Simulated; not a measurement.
# Y2O4Cu2, r2SCAN: a self-consistent calculation at fixed positions

Program: an electronic-structure code (development build), plane waves with its own PAW datasets. The cell is strained, with displaced atoms. It was generated, and needn't be a real material.

## Input

Lengths are in Å, energies in eV and positions fractional. Keys for the starting density, mixing and convergence are left out.

```yaml
crystal:
  lattice:
    - [1.825584, 3.146399, -0.026059]
    - [-1.771541, 3.115198, 0.055162]
    - [-0.261724, 0.054143, 11.313068]
  atoms:
    - { symbol: "Y", position: [0.010799, 0.984355, 0.015245] }
    - { symbol: "Y", position: [0.035738, 0.970195, 0.512528] }
    - { symbol: O, position: [0.43174, 0.270738, 0.090996] }
    - { symbol: O, position: [0.602385, 0.645764, 0.605314] }
    - { symbol: O, position: [0.332191, 0.360835, 0.416204] }
    - { symbol: O, position: [0.695479, 0.647366, 0.902637] }
    - { symbol: Cu, position: [0.296359, 0.396727, 0.258324] }
    - { symbol: Cu, position: [0.672937, 0.625631, 0.767918] }
kpoints:
  mp_grid: { grid: [6, 6, 2], shift: [0.0, 0.0, 0.0] }
magnetization:
  spin_polarized: false
scf:
  occupations: { method: gaussian, width: 0.0579 }
  lower_state_search: "off"
hamiltonian:
  pseudopotentials: { kind: paw }
  xc: r2scan
basis:
  ecutwfc: 500
```

## Result

- Free energy: -23264.3724 eV per cell, -2908.0465 eV per atom (its zero depends on the PAW datasets)
- Energy extrapolated to zero smearing: -23264.3724 eV per cell
- Valence electrons: 84
- k-points at the start of the run: 40
- Spin: not polarised

Electrons near each atom are the smooth valence density's integral over a sphere (radii in Å: Y 1.40, O 0.95, Cu 1.40). The spheres may overlap, only waves up to 11 Å⁻¹ are summed, and the values aren't ionic charges.

| Atom | Electrons |
|---|---|
| Y 1 | 8.98 |
| Y 2 | 8.99 |
| O 3 | 5.78 |
| O 4 | 5.78 |
| O 5 | 5.76 |
| O 6 | 5.97 |
| Cu 7 | 18.86 |
| Cu 8 | 20.09 |

Long-wave Fourier components of the smooth valence density, as the integral over the cell of the density times exp(-iG·r), in electrons:

| h k l | d, Å | Re | Im |
|---|---|---|---|
| 0 0 1 | 11.304 | 1.13 | 0.66 |
| 0 0 2 | 5.652 | -9.24 | 2.44 |
| 0 0 3 | 3.768 | -2.85 | -0.18 |
| 1 0 0 | 3.141 | -12.3 | -1.49 |
| 1 1 0 | 3.130 | -4.18 | 0.01 |
| 0 1 0 | 3.093 | -20.6 | 2.31 |
| 1 0 -1 | 3.054 | 33.7 | 8.64 |
| 1 1 1 | 3.025 | 34.9 | -0.66 |
| 0 1 1 | 3.018 | -26.1 | 0.31 |
| 1 1 -1 | 3.009 | -39.0 | -2.21 |
| 1 0 1 | 2.999 | -34.0 | 3.77 |
| 0 1 -1 | 2.950 | 28.7 | 0.66 |
| 0 0 4 | 2.826 | 23.8 | -11.4 |
| 1 0 -2 | 2.787 | 16.9 | -0.90 |

This state isn't known to be the ground state.
